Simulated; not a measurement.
# SnTmS2, r2SCAN: a self-consistent calculation at fixed positions

Program: an electronic-structure code (development build), plane waves with its own PAW datasets. The cell is a known structure type with other elements put in, then strained and with its atoms displaced. It was generated, and needn't be a real material.

## Input

Lengths are in Å, energies in eV and positions fractional. Keys for the starting density, mixing and convergence are left out.

```yaml
crystal:
  lattice:
    - [0.001004, 3.470899, 3.468163]
    - [3.457338, 0.008322, 3.460845]
    - [3.45526, 3.461504, 0.010399]
  atoms:
    - { symbol: Sn, position: [0.521491, 0.52679, 0.470416] }
    - { symbol: Tm, position: [0.002312, 0.970655, 0.14151] }
    - { symbol: S, position: [0.144845, 0.224053, 0.327656] }
    - { symbol: S, position: [0.756496, 0.75038, 0.770947] }
kpoints:
  mp_grid: { grid: [5, 5, 5], shift: [0.5, 0.0, 0.0] }
magnetization:
  spin_polarized: false
scf:
  occupations: { method: gaussian, width: 0.1002 }
  lower_state_search: standard
hamiltonian:
  pseudopotentials: { kind: paw }
  xc: r2scan
basis:
  ecutwfc: 500
```

## Result

- Free energy: -20774.9761 eV per cell, -5193.7440 eV per atom (its zero depends on the PAW datasets)
- Energy extrapolated to zero smearing: -20774.9365 eV per cell
- Valence electrons: 49
- k-points at the start of the run: 63
- Spin: not polarised

Electrons near each atom are the smooth valence density's integral over a sphere (radii in Å: Sn 1.40, Tm 1.40, S 1.32). The spheres may overlap, only waves up to 11 Å⁻¹ are summed, and the values aren't ionic charges.

| Atom | Electrons |
|---|---|
| Sn 1 | 12.20 |
| Tm 2 | 21.10 |
| S 3 | 5.55 |
| S 4 | 5.42 |

Long-wave Fourier components of the smooth valence density, as its integral over the cell times exp(-iG·r), in electrons:

| h k l | d, Å | Re | Im |
|---|---|---|---|
| 1 1 1 | 4.002 | 1.75 | -11.0 |
| 1 0 0 | 4.000 | 10.8 | 1.81 |
| 0 1 0 | 3.989 | 8.62 | 5.03 |
| 0 0 1 | 3.986 | 0.28 | -15.5 |
| 1 0 1 | 3.462 | 13.0 | -13.0 |
| 1 1 0 | 3.459 | 19.9 | -2.11 |
| 0 1 1 | 3.456 | 15.5 | -9.41 |
| 2 1 1 | 2.453 | 19.4 | -9.81 |
| 1 -1 0 | 2.446 | 23.5 | -1.70 |
| 1 2 1 | 2.446 | 21.5 | -8.38 |
| 1 1 2 | 2.445 | 9.37 | -14.0 |
| 1 0 -1 | 2.444 | 17.6 | 10.3 |
| 0 1 -1 | 2.441 | 15.9 | 11.1 |
| 2 0 1 | 2.090 | 1.00 | -9.54 |

This state isn't known to be the ground state.
